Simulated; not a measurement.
# Co2As2, ωPBEh: a self-consistent calculation at fixed positions

Program: an electronic-structure code (development build), plane waves with its own PAW datasets. The cell is a known structure type with other elements put in, at an estimated volume. It was generated, and needn't be a real material.

## Input

Lengths are in Å, energies in eV and positions fractional. Keys for the starting density, mixing and convergence are left out.

```yaml
crystal:
  lattice:
    - [1.820448, 3.153105, 0.0]
    - [-1.820448, 3.153105, 0.0]
    - [0.0, 0.0, 4.885921]
  atoms:
    - { symbol: Co, position: [0.0, 0.0, 0.0] }
    - { symbol: Co, position: [0.0, 0.0, 0.5] }
    - { symbol: As, position: [0.33333, 0.33334, 0.25] }
    - { symbol: As, position: [0.66666, 0.66667, 0.75] }
kpoints:
  mp_grid: { grid: [4, 4, 2], shift: [0, 0, 0] }
magnetization:
  spin_polarized: false
scf:
  occupations: { method: fermi_dirac }
hamiltonian:
  pseudopotentials: { kind: paw }
  xc: wpbeh
basis:
  ecutwfc: 420
```

## Result

The hybrid ran on the mesh above. Its free energy and density were then corrected to a 6×6×4 mesh, by adding the change that a PBE run showed between the two meshes.

- Free energy: -19963.4905 eV per cell, -4990.8726 eV per atom (its zero depends on the PAW datasets)
- Valence electrons: 64
- k-points at the start of the run: 8
- Spin: not polarised

Electrons near each atom are the smooth valence density's integral over a sphere (radii in Å: Co 1.39, As 1.40). The spheres may overlap, only waves up to 11 Å⁻¹ are summed, and the values aren't ionic charges.

| Atom | Electrons |
|---|---|
| Co 1 | 17.19 |
| Co 2 | 17.19 |
| As 3 | 14.31 |
| As 4 | 14.31 |

Long-wave Fourier components of the smooth valence density, as the integral over the cell of the density times exp(-iG·r), in electrons:

| h k l | d, Å | Re | Im |
|---|---|---|---|
| 1 1 0 | 3.153 | 15.6 | 0.00 |
| 0 1 0 | 3.153 | 15.6 | 0.00 |
| 1 0 0 | 3.153 | 15.6 | 0.00 |
| 0 1 1 | 2.649 | -15.9 | 0.00 |
| 0 1 -1 | 2.649 | 15.9 | 0.00 |
| 1 0 1 | 2.649 | -15.9 | 0.00 |
| 1 0 -1 | 2.649 | 15.9 | 0.00 |
| 1 1 1 | 2.649 | 15.9 | 0.00 |
| 1 1 -1 | 2.649 | -15.9 | 0.00 |
| 0 0 2 | 2.443 | 5.19 | 0.00 |
| 1 1 2 | 1.931 | 25.5 | 0.00 |
| 1 1 -2 | 1.931 | 25.5 | 0.00 |
| 0 1 2 | 1.931 | 25.5 | 0.00 |
| 0 1 -2 | 1.931 | 25.5 | 0.00 |

This state isn't known to be the ground state. Spin polarisation was switched off, and a magnetic state may lie much lower.
